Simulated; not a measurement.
# La2Ge4B2Li, PBE: a self-consistent calculation at fixed positions

Program: an electronic-structure code (development build), plane waves with its own PAW datasets. The cell is a known structure type with other elements put in, at an estimated volume, with no exact symmetry. It was generated, and needn't be a real material.

## Input

Lengths are in Å, energies in eV and positions fractional. Keys for the starting density, mixing and convergence are left out.

```yaml
crystal:
  lattice:
    - [4.21852495, 0.00188922, -0.03470208]
    - [2.10446321, -10.71143411, -0.04834023]
    - [0.03657911, -0.01285767, -4.3038884]
  atoms:
    - { symbol: La, position: [0.168695, 0.66589, 0.00292] }
    - { symbol: La, position: [0.852845, 0.333026, 0.008404] }
    - { symbol: Ge, position: [0.045198, 0.900968, 0.459701] }
    - { symbol: Ge, position: [0.942978, 0.108518, 0.509605] }
    - { symbol: Ge, position: [0.419024, 0.114216, 0.988414] }
    - { symbol: Ge, position: [0.607723, 0.898109, 0.990685] }
    - { symbol: B, position: [0.265523, 0.424774, 0.516153] }
    - { symbol: B, position: [0.711721, 0.580873, 0.534354] }
    - { symbol: Li, position: [0.999867, 0.000277, 0.998664] }
kpoints:
  mp_grid: { grid: [4, 2, 4], shift: [0.0, 0.0, 0.5] }
magnetization:
  spin_polarized: false
scf:
  occupations: { method: fermi_dirac }
hamiltonian:
  pseudopotentials: { kind: paw }
  xc: pbe
basis:
  ecutwfc: 420
```

## Result

- Free energy: -30193.2462 eV per cell, -3354.8051 eV per atom (its zero depends on the PAW datasets)
- Energy extrapolated to zero smearing: -30193.1450 eV per cell
- Valence electrons: 87
- k-points at the start of the run: 16
- Spin: not polarised

Electrons near each atom are the smooth valence density's integral over a sphere (radii in Å: La 1.40, Ge 1.40, B 1.15, Li 1.40). The spheres may overlap, only waves up to 11 Å⁻¹ are summed, and the values aren't ionic charges.

| Atom | Electrons |
|---|---|
| La 1 | 8.12 |
| La 2 | 8.14 |
| Ge 3 | 13.09 |
| Ge 4 | 13.05 |
| Ge 5 | 13.00 |
| Ge 6 | 13.02 |
| B 7 | 2.15 |
| B 8 | 2.15 |
| Li 9 | 3.92 |

Long-wave Fourier components of the smooth valence density, as its integral over the cell times exp(-iG·r), in electrons:

| h k l | d, Å | Re | Im |
|---|---|---|---|
| 0 1 0 | 10.712 | 30.3 | -1.41 |
| 0 2 0 | 5.356 | 8.98 | -0.92 |
| 0 0 1 | 4.303 | 11.3 | -0.45 |
| 1 0 0 | 4.139 | 11.0 | 1.86 |
| 1 1 0 | 4.138 | 5.54 | 2.46 |
| 0 1 1 | 4.001 | 1.45 | -0.96 |
| 0 1 -1 | 3.985 | -2.33 | 0.92 |
| 1 -1 0 | 3.633 | -0.43 | 2.07 |
| 1 2 0 | 3.630 | -9.08 | 2.94 |
| 0 3 0 | 3.571 | -5.41 | 1.95 |
| 0 2 1 | 3.364 | -1.81 | 0.31 |
| 0 2 -1 | 3.345 | -8.80 | 0.24 |
| 1 1 1 | 3.009 | -30.0 | -1.11 |
| 1 -2 0 | 3.007 | 9.25 | -0.66 |

This state isn't known to be the ground state.
